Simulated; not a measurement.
# Bi6S2, r2SCAN: a self-consistent calculation at fixed positions

Program: an electronic-structure code (development build), plane waves with its own PAW datasets. The cell is a known structure type with other elements put in, at an estimated volume. It was generated, and needn't be a real material.

## Input

Lengths are in Å, energies in eV and positions fractional. Keys for the starting density, mixing and convergence are left out.

```yaml
crystal:
  lattice:
    - [5.242947, 4.153777, 0.0]
    - [5.242947, -4.153777, 0.0]
    - [2.581098, 0.0, -5.950308]
  atoms:
    - { symbol: Bi, position: [0.0105, 0.0105, 0.6906] }
    - { symbol: Bi, position: [0.9895, 0.9895, 0.3094] }
    - { symbol: S, position: [0.3382, 0.3382, 0.8523] }
    - { symbol: S, position: [0.6618, 0.6618, 0.1477] }
    - { symbol: Bi, position: [0.3964, 0.8844, 0.6795] }
    - { symbol: Bi, position: [0.1156, 0.6036, 0.3205] }
    - { symbol: Bi, position: [0.6036, 0.1156, 0.3205] }
    - { symbol: Bi, position: [0.8844, 0.3964, 0.6795] }
kpoints:
  mp_grid: { grid: [3, 3, 3], shift: [0.5, 0.5, 0.5] }
magnetization:
  spin_polarized: false
scf:
  occupations: { method: fermi_dirac }
  lower_state_search: "off"
hamiltonian:
  pseudopotentials: { kind: paw }
  xc: r2scan
basis:
  ecutwfc: 500
```

## Result

- Free energy: -76266.3899 eV per cell, -9533.2987 eV per atom (its zero depends on the PAW datasets)
- Energy extrapolated to zero smearing: -76266.2762 eV per cell
- Valence electrons: 102
- k-points at the start of the run: 10
- Spin: not polarised

Electrons near each atom are the smooth valence density's integral over a sphere (radii in Å: Bi 1.40, S 1.32). The spheres may overlap, only waves up to 11 Å⁻¹ are summed, and the values aren't ionic charges.

| Atom | Electrons |
|---|---|
| Bi 1 | 13.34 |
| Bi 2 | 13.34 |
| S 3 | 4.94 |
| S 4 | 4.94 |
| Bi 5 | 13.06 |
| Bi 6 | 13.06 |
| Bi 7 | 13.06 |
| Bi 8 | 13.06 |

Long-wave Fourier components of the smooth valence density, as its integral over the cell times exp(-iG·r), in electrons:

| h k l | d, Å | Re | Im |
|---|---|---|---|
| 0 1 0 | 6.287 | 18.6 | 0.00 |
| 1 0 0 | 6.287 | 18.6 | 0.00 |
| 0 0 1 | 5.950 | -24.2 | 0.00 |
| 0 1 1 | 5.023 | -4.44 | 0.00 |
| 1 0 1 | 5.023 | -4.44 | 0.00 |
| 1 1 0 | 4.810 | 9.70 | 0.00 |
| 1 1 1 | 4.786 | 29.5 | 0.00 |
| 1 -1 0 | 4.154 | -12.5 | 0.00 |
| 0 1 -1 | 3.851 | -14.3 | 0.00 |
| 1 0 -1 | 3.851 | -14.3 | 0.00 |
| 1 -1 1 | 3.406 | 12.4 | 0.00 |
| 1 -1 -1 | 3.406 | 12.4 | 0.00 |
| 1 2 1 | 3.190 | -0.12 | 0.00 |
| 2 1 1 | 3.190 | -0.12 | 0.00 |

This state isn't known to be the ground state.
